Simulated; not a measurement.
# Hg8O4Cl4, a composed functional: a self-consistent calculation at fixed positions

Program: an electronic-structure code (development build), plane waves with its own PAW datasets. The cell matches entry 2310659 of the Crystallography Open Database, at 1.029 times its volume per atom.

## Input

Lengths are in Å, energies in eV and positions fractional. Keys for the starting density, mixing and convergence are left out.

```yaml
crystal:
  lattice:
    - [0.0, 5.9771, 0.0]
    - [2.115732, -2.98855, 5.625946]
    - [7.743455, 0.0, -5.625946]
  atoms:
    - { symbol: Hg, position: [0.5, 0.5, 0.5] }
    - { symbol: Hg, position: [0.0, 0.5, 0.0] }
    - { symbol: Hg, position: [0.594, 0.0, 0.75] }
    - { symbol: Hg, position: [0.406, 0.0, 0.25] }
    - { symbol: O, position: [0.738, 0.164, 0.964] }
    - { symbol: O, position: [0.574, 0.836, 0.536] }
    - { symbol: O, position: [0.262, 0.836, 0.036] }
    - { symbol: O, position: [0.426, 0.164, 0.464] }
    - { symbol: Cl, position: [0.47, 0.376, 0.146] }
    - { symbol: Cl, position: [0.094, 0.624, 0.354] }
    - { symbol: Cl, position: [0.53, 0.624, 0.854] }
    - { symbol: Cl, position: [0.906, 0.376, 0.646] }
    - { symbol: Hg, position: [0.244, 0.094, 0.894] }
    - { symbol: Hg, position: [0.15, 0.906, 0.606] }
    - { symbol: Hg, position: [0.756, 0.906, 0.106] }
    - { symbol: Hg, position: [0.85, 0.094, 0.394] }
kpoints:
  mp_grid: { grid: [4, 3, 2], shift: [0.5, 0.5, 0.0] }
magnetization:
  spin_polarized: false
scf:
  occupations: { method: cold, width: 0.026 }
  lower_state_search: "off"
hamiltonian:
  pseudopotentials: { kind: paw }
  xc: { exchange: r2scan, correlation: pbe }
basis:
  ecutwfc: 500
```

## Result

- Free energy: -117213.0876 eV per cell, -7325.8180 eV per atom (its zero depends on the PAW datasets)
- Energy extrapolated to zero smearing: -117213.0876 eV per cell
- Valence electrons: 212
- k-points at the start of the run: 12
- Spin: not polarised

Electrons near each atom are the smooth valence density's integral over a sphere (radii in Å: Hg 1.40, O 0.95, Cl 1.28). The spheres may overlap, only waves up to 11 Å⁻¹ are summed, and the values aren't ionic charges.

| Atom | Electrons |
|---|---|
| Hg 1 | 18.64 |
| Hg 2 | 18.64 |
| Hg 3 | 18.76 |
| Hg 4 | 18.76 |
| O 5 | 5.64 |
| O 6 | 5.64 |
| O 7 | 5.64 |
| O 8 | 5.64 |
| Cl 9 | 6.21 |
| Cl 10 | 6.21 |
| Cl 11 | 6.21 |
| Cl 12 | 6.21 |
| Hg 13 | 18.48 |
| Hg 14 | 18.48 |
| Hg 15 | 18.48 |
| Hg 16 | 18.48 |

Long-wave Fourier components of the smooth valence density, as its integral over the cell times exp(-iG·r), in electrons:

| h k l | d, Å | Re | Im |
|---|---|---|---|
| 0 1 0 | 5.795 | 52.3 | 0.00 |
| 1 0 0 | 5.312 | -19.4 | 0.00 |
| 1 -1 0 | 5.312 | -19.4 | 0.00 |
| 1 0 -1 | 4.867 | 6.67 | 0.00 |
| 1 -1 1 | 4.867 | -6.67 | 0.00 |
| 0 0 2 | 4.614 | 28.6 | 0.00 |
| 1 0 1 | 4.379 | 23.2 | 0.00 |
| 1 -1 -1 | 4.379 | -23.2 | 0.00 |
| 0 1 -2 | 4.192 | -63.8 | 0.00 |
| 1 0 -2 | 3.714 | 13.5 | 0.00 |
| 1 -1 2 | 3.714 | 13.5 | 0.00 |
| 1 1 -1 | 3.300 | -55.0 | 0.00 |
| 1 -2 1 | 3.300 | 55.0 | 0.00 |
| 1 0 2 | 3.291 | 23.6 | 0.00 |

This state isn't known to be the ground state.
